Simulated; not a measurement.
# CsHgCl3, a composed functional: a self-consistent calculation at fixed positions

Program: an electronic-structure code (development build), plane waves with its own PAW datasets. The cell is a known structure type with other elements put in, then strained and with its atoms displaced. It was generated, and needn't be a real material.

## Input

Lengths are in Å, energies in eV and positions fractional. Keys for the starting density, mixing and convergence are left out.

```yaml
crystal:
  lattice:
    - [5.532544, 0.037026, 0.036307]
    - [0.037026, 5.678611, -0.001151]
    - [0.036307, -0.001151, 5.616465]
  atoms:
    - { symbol: Cs, position: [0.9808, 0.000699, 0.009421] }
    - { symbol: Hg, position: [0.498172, 0.488843, 0.50425] }
    - { symbol: Cl, position: [0.011181, 0.4907, 0.518125] }
    - { symbol: Cl, position: [0.484509, 0.020108, 0.516897] }
    - { symbol: Cl, position: [0.493498, 0.499956, 0.989184] }
kpoints:
  mp_grid: { grid: [3, 3, 3], shift: [0.5, 0.0, 0.0] }
magnetization:
  spin_polarized: false
scf:
  occupations: { method: fermi_dirac }
  lower_state_search: "off"
hamiltonian:
  pseudopotentials: { kind: paw }
  xc: { exchange: r2scan, correlation: pbesol }
basis:
  ecutwfc: 500
```

## Result

- Free energy: -22804.5529 eV per cell, -4560.9106 eV per atom (its zero depends on the PAW datasets)
- Energy extrapolated to zero smearing: -22804.5524 eV per cell
- Valence electrons: 50
- k-points at the start of the run: 14
- Spin: not polarised

Electrons near each atom are the smooth valence density's integral over a sphere (radii in Å: Cs 1.40, Hg 1.40, Cl 1.28). The spheres may overlap, only waves up to 11 Å⁻¹ are summed, and the values aren't ionic charges.

| Atom | Electrons |
|---|---|
| Cs 1 | 6.67 |
| Hg 2 | 18.26 |
| Cl 3 | 6.18 |
| Cl 4 | 6.18 |
| Cl 5 | 6.18 |

Long-wave Fourier components of the smooth valence density, as its integral over the cell times exp(-iG·r), in electrons:

| h k l | d, Å | Re | Im |
|---|---|---|---|
| 0 1 0 | 5.678 | -16.7 | -2.33 |
| 0 0 1 | 5.616 | -16.6 | 1.78 |
| 1 0 0 | 5.532 | -16.6 | -0.67 |
| 0 1 -1 | 3.994 | 14.6 | 2.96 |
| 0 1 1 | 3.992 | 14.8 | 0.88 |
| 1 1 0 | 3.989 | 14.6 | 2.17 |
| 1 0 1 | 3.967 | 14.7 | 0.37 |
| 1 -1 0 | 3.936 | 14.7 | -0.56 |
| 1 0 -1 | 3.916 | 14.4 | 2.26 |
| 1 1 1 | 3.266 | 1.98 | -1.14 |
| 1 1 -1 | 3.238 | 1.95 | -0.26 |
| 1 -1 1 | 3.238 | 1.83 | 1.31 |
| 1 -1 -1 | 3.209 | 1.58 | 2.13 |
| 0 2 0 | 2.839 | 24.0 | 1.19 |

This state isn't known to be the ground state.
